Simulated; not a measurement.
# MgAl15N16, PBE: a self-consistent calculation at fixed positions

Program: an electronic-structure code (development build), plane waves with its own PAW datasets. The cell is a crystal's, with a point defect. It was generated, and needn't be a real material.

## Input

Lengths are in Å, energies in eV and positions fractional. Keys for the starting density, mixing and convergence are left out.

```yaml
crystal:
  lattice:
    - [6.31297835, 0.0, 0.0]
    - [-3.15648918, 5.46719963, 0.0]
    - [0.0, 0.0, 10.19546004]
  atoms:
    - { symbol: Mg, position: [0.166666667, 0.833333333, 0.0] }
    - { symbol: Al, position: [0.166666667, 0.833333333, 0.5] }
    - { symbol: Al, position: [0.166666667, 0.333333333, 0.0] }
    - { symbol: Al, position: [0.166666667, 0.333333333, 0.5] }
    - { symbol: Al, position: [0.666666667, 0.833333333, 0.0] }
    - { symbol: Al, position: [0.666666667, 0.833333333, 0.5] }
    - { symbol: Al, position: [0.666666667, 0.333333333, 0.0] }
    - { symbol: Al, position: [0.666666667, 0.333333333, 0.5] }
    - { symbol: Al, position: [0.333333333, 0.666666667, 0.25] }
    - { symbol: Al, position: [0.333333333, 0.666666667, 0.75] }
    - { symbol: Al, position: [0.333333333, 0.166666667, 0.25] }
    - { symbol: Al, position: [0.333333333, 0.166666667, 0.75] }
    - { symbol: Al, position: [0.833333333, 0.666666667, 0.25] }
    - { symbol: Al, position: [0.833333333, 0.666666667, 0.75] }
    - { symbol: Al, position: [0.833333333, 0.166666667, 0.25] }
    - { symbol: Al, position: [0.833333333, 0.166666667, 0.75] }
    - { symbol: "N", position: [0.166666667, 0.833333333, 0.193023509], spin: 0.25 }
    - { symbol: "N", position: [0.166666667, 0.833333333, 0.6895] }
    - { symbol: "N", position: [0.166666667, 0.333333333, 0.1895] }
    - { symbol: "N", position: [0.166666667, 0.333333333, 0.6895] }
    - { symbol: "N", position: [0.666666667, 0.833333333, 0.1895] }
    - { symbol: "N", position: [0.666666667, 0.833333333, 0.6895] }
    - { symbol: "N", position: [0.666666667, 0.333333333, 0.1895] }
    - { symbol: "N", position: [0.666666667, 0.333333333, 0.6895] }
    - { symbol: "N", position: [0.333333333, 0.666666667, 0.4395] }
    - { symbol: "N", position: [0.336445303, 0.663554697, 0.938370355], spin: 0.25 }
    - { symbol: "N", position: [0.333333333, 0.166666667, 0.4395] }
    - { symbol: "N", position: [0.336445303, 0.172890607, 0.938370355], spin: 0.25 }
    - { symbol: "N", position: [0.833333333, 0.666666667, 0.4395] }
    - { symbol: "N", position: [0.827109393, 0.663554697, 0.938370355], spin: 0.25 }
    - { symbol: "N", position: [0.833333333, 0.166666667, 0.4395] }
    - { symbol: "N", position: [0.833333333, 0.166666667, 0.9395] }
kpoints:
  mp_grid: { grid: [4, 4, 2], shift: [0.0, 0.0, 0.5] }
magnetization:
  spin_polarized: true
scf:
  occupations: { method: fermi_dirac, width: 0.0708 }
hamiltonian:
  pseudopotentials: { kind: paw }
  xc: pbe
basis:
  ecutwfc: 420
```

## Result

- Free energy: -16170.7219 eV per cell, -505.3351 eV per atom (its zero depends on the PAW datasets)
- Energy extrapolated to zero smearing: -16170.6664 eV per cell
- Valence electrons: 135
- k-points at the start of the run: 5
- Spin: collinear
- Total spin moment of the cell: about 0.7 μB

Electrons near each atom are the smooth valence density's integral over a sphere (radii in Å: Mg 1.40, Al 1.40, N 1.02). The spheres may overlap, only waves up to 11 Å⁻¹ are summed, and the values aren't ionic charges. The spin moments are the program's own, from other spheres that don't overlap.

| Atom | Electrons | Spin moment, μB |
|---|---|---|
| Mg 1 | 10.14 | 0.01 |
| Al 2 | 3.18 | 0.00 |
| Al 3 | 3.23 | 0.00 |
| Al 4 | 3.19 | 0.00 |
| Al 5 | 3.23 | 0.00 |
| Al 6 | 3.19 | 0.00 |
| Al 7 | 3.23 | 0.00 |
| Al 8 | 3.19 | 0.00 |
| Al 9 | 3.21 | 0.00 |
| Al 10 | 3.21 | 0.00 |
| Al 11 | 3.21 | 0.00 |
| Al 12 | 3.21 | 0.00 |
| Al 13 | 3.21 | 0.00 |
| Al 14 | 3.21 | 0.00 |
| Al 15 | 3.19 | 0.00 |
| Al 16 | 3.19 | 0.00 |
| N 17 | 5.08 | 0.07 |
| N 18 | 5.11 | 0.01 |
| N 19 | 5.11 | 0.00 |
| N 20 | 5.11 | 0.01 |
| N 21 | 5.11 | 0.00 |
| N 22 | 5.11 | 0.01 |
| N 23 | 5.11 | 0.00 |
| N 24 | 5.11 | 0.01 |
| N 25 | 5.11 | 0.01 |
| N 26 | 5.06 | 0.14 |
| N 27 | 5.11 | 0.01 |
| N 28 | 5.06 | 0.14 |
| N 29 | 5.11 | 0.01 |
| N 30 | 5.06 | 0.14 |
| N 31 | 5.11 | 0.00 |
| N 32 | 5.11 | 0.01 |

Long-wave Fourier components of the smooth valence density, as its integral over the cell times exp(-iG·r), in electrons:

| h k l | d, Å | Re | Im |
|---|---|---|---|
| 0 0 1 | 10.195 | 6.88 | 0.04 |
| 0 1 0 | 5.467 | 3.16 | 5.88 |
| 1 0 0 | 5.467 | 3.16 | -5.88 |
| 1 -1 0 | 5.467 | -3.16 | -5.88 |
| 0 0 2 | 5.098 | 6.68 | 0.30 |
| 0 1 1 | 4.818 | 3.23 | 5.60 |
| 0 1 -1 | 4.818 | 3.05 | 5.95 |
| 1 0 1 | 4.818 | 3.05 | -5.95 |
| 1 0 -1 | 4.818 | 3.23 | -5.60 |
| 1 -1 1 | 4.818 | -3.23 | -5.60 |
| 1 -1 -1 | 4.818 | -3.05 | -5.95 |
| 0 1 2 | 3.728 | 3.13 | 5.50 |
| 0 1 -2 | 3.728 | 3.21 | 5.83 |
| 1 0 2 | 3.728 | 3.21 | -5.83 |

This state isn't known to be the ground state.
